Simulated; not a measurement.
# N8Zn4Ge4, r2SCAN: a self-consistent calculation at fixed positions

Program: an electronic-structure code (development build), plane waves with its own PAW datasets. The cell matches entry 1528213 of the Crystallography Open Database, at 1.039 times its volume per atom.

## Input

Lengths are in Å, energies in eV and positions fractional. Keys for the starting density, mixing and convergence are left out.

```yaml
crystal:
  lattice:
    - [5.5239347, 0.0, 0.0]
    - [0.0, 6.52359065, 0.0]
    - [0.0, 0.0, 5.26060081]
  atoms:
    - { symbol: "N", position: [0.07, 0.115, 0.365] }
    - { symbol: "N", position: [0.93, 0.885, 0.865] }
    - { symbol: "N", position: [0.43, 0.615, 0.865] }
    - { symbol: "N", position: [0.57, 0.385, 0.365] }
    - { symbol: Zn, position: [0.083, 0.62, 0.0] }
    - { symbol: Zn, position: [0.917, 0.38, 0.5] }
    - { symbol: Zn, position: [0.417, 0.12, 0.5] }
    - { symbol: Zn, position: [0.583, 0.88, 0.0] }
    - { symbol: Ge, position: [0.083, 0.125, 0.0] }
    - { symbol: Ge, position: [0.917, 0.875, 0.5] }
    - { symbol: Ge, position: [0.417, 0.625, 0.5] }
    - { symbol: Ge, position: [0.583, 0.375, 0.0] }
    - { symbol: "N", position: [0.095, 0.64, 0.385] }
    - { symbol: "N", position: [0.905, 0.36, 0.885] }
    - { symbol: "N", position: [0.405, 0.14, 0.885] }
    - { symbol: "N", position: [0.595, 0.86, 0.385] }
kpoints:
  mp_grid: { grid: [3, 3, 4], shift: [0.5, 0.0, 0.5] }
magnetization:
  spin_polarized: false
scf:
  occupations: { method: fermi_dirac }
  lower_state_search: "off"
hamiltonian:
  pseudopotentials: { kind: paw }
  xc: r2scan
basis:
  ecutwfc: 500
```

## Result

- Free energy: -33597.7618 eV per cell, -2099.8601 eV per atom (its zero depends on the PAW datasets)
- Energy extrapolated to zero smearing: -33597.7618 eV per cell
- Valence electrons: 144
- k-points at the start of the run: 8
- Spin: not polarised

Electrons near each atom are the smooth valence density's integral over a sphere (radii in Å: N 1.02, Zn 1.40, Ge 1.40). The spheres may overlap, only waves up to 11 Å⁻¹ are summed, and the values aren't ionic charges.

| Atom | Electrons |
|---|---|
| N 1 | 4.98 |
| N 2 | 4.98 |
| N 3 | 4.98 |
| N 4 | 4.98 |
| Zn 5 | 11.78 |
| Zn 6 | 11.78 |
| Zn 7 | 11.78 |
| Zn 8 | 11.78 |
| Ge 9 | 13.91 |
| Ge 10 | 13.91 |
| Ge 11 | 13.91 |
| Ge 12 | 13.91 |
| N 13 | 5.02 |
| N 14 | 5.02 |
| N 15 | 5.02 |
| N 16 | 5.02 |

Long-wave Fourier components of the smooth valence density, as its integral over the cell times exp(-iG·r), in electrons:

| h k l | d, Å | Re | Im |
|---|---|---|---|
| 1 1 0 | 4.216 | 5.13 | 0.00 |
| 1 -1 0 | 4.216 | 5.13 | 0.00 |
| 0 1 1 | 4.095 | 0.22 | -6.95 |
| 0 1 -1 | 4.095 | -0.22 | -6.95 |
| 1 1 1 | 3.290 | -0.10 | -2.10 |
| 1 1 -1 | 3.290 | 0.10 | -2.10 |
| 1 -1 1 | 3.290 | -0.10 | -2.10 |
| 1 -1 -1 | 3.290 | 0.10 | -2.10 |
| 0 2 0 | 3.262 | 1.30 | 0.00 |
| 1 2 0 | 2.809 | -47.5 | 0.00 |
| 1 -2 0 | 2.809 | 47.5 | 0.00 |
| 2 0 0 | 2.762 | 47.7 | 0.00 |
| 0 0 2 | 2.630 | 66.8 | 24.7 |
| 2 1 0 | 2.543 | -0.36 | 0.00 |

This state isn't known to be the ground state.
